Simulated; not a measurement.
# MnS, a composed functional: a self-consistent calculation at fixed positions

Program: an electronic-structure code (development build), plane waves with its own PAW datasets. The cell is a known structure type with other elements put in, then strained and with its atoms displaced. It was generated, and needn't be a real material.

## Input

Lengths are in Å, energies in eV and positions fractional. Keys for the starting density, mixing and convergence are left out.

```yaml
crystal:
  lattice:
    - [-0.038376, 2.84722, 2.806413]
    - [2.854046, -0.004767, 2.772804]
    - [2.813184, 2.77275, 0.036095]
  atoms:
    - { symbol: Mn, position: [0.961721, 0.01054, 0.019141], spin: 4.5 }
    - { symbol: S, position: [0.206894, 0.280046, 0.265417] }
kpoints:
  mp_grid: { grid: [5, 6, 6], shift: [0, 0, 0] }
magnetization:
  spin_polarized: true
scf:
  occupations: { method: fermi_dirac }
hamiltonian:
  pseudopotentials: { kind: paw }
  xc:
    exchange: pbe
    correlation: pbe
    exx: { coeff: 0.397, omega: 0.124 }
basis:
  ecutwfc: 420
```

## Result

- Free energy: -4803.6232 eV per cell, -2401.8116 eV per atom (its zero depends on the PAW datasets)
- Energy extrapolated to zero smearing: -4803.6232 eV per cell
- Valence electrons: 21
- k-points at the start of the run: 92
- Spin: collinear
- Total spin moment of the cell: about 5.0 μB

Electrons near each atom are the smooth valence density's integral over a sphere (radii in Å: Mn 1.40, S 1.32). The spheres may overlap, only waves up to 11 Å⁻¹ are summed, and the values aren't ionic charges. The spin moments are the program's own, from other spheres that don't overlap.

| Atom | Electrons | Spin moment, μB |
|---|---|---|
| Mn 1 | 14.01 | 4.40 |
| S 2 | 5.54 | 0.05 |

Long-wave Fourier components of the smooth valence density, as its integral over the cell times exp(-iG·r), in electrons:

| h k l | d, Å | Re | Im |
|---|---|---|---|
| 1 0 0 | 3.303 | 11.4 | -0.48 |
| 0 1 0 | 3.249 | 10.1 | -3.75 |
| 1 1 1 | 3.245 | 10.8 | 3.67 |
| 0 0 1 | 3.188 | 10.3 | -4.26 |
| 0 1 1 | 2.852 | 7.50 | -1.16 |
| 1 0 1 | 2.811 | 7.53 | 0.78 |
| 1 1 0 | 2.771 | 7.42 | 1.51 |
| 1 -1 0 | 2.031 | 8.10 | 2.70 |
| 2 1 1 | 1.998 | 8.03 | 2.41 |
| 1 2 1 | 1.989 | 8.29 | -0.24 |
| 1 0 -1 | 1.986 | 7.76 | 2.94 |
| 1 1 2 | 1.974 | 8.21 | -0.58 |
| 0 1 -1 | 1.949 | 8.06 | 0.35 |
| 1 -1 -1 | 1.730 | 5.75 | 2.87 |

This state isn't known to be the ground state.
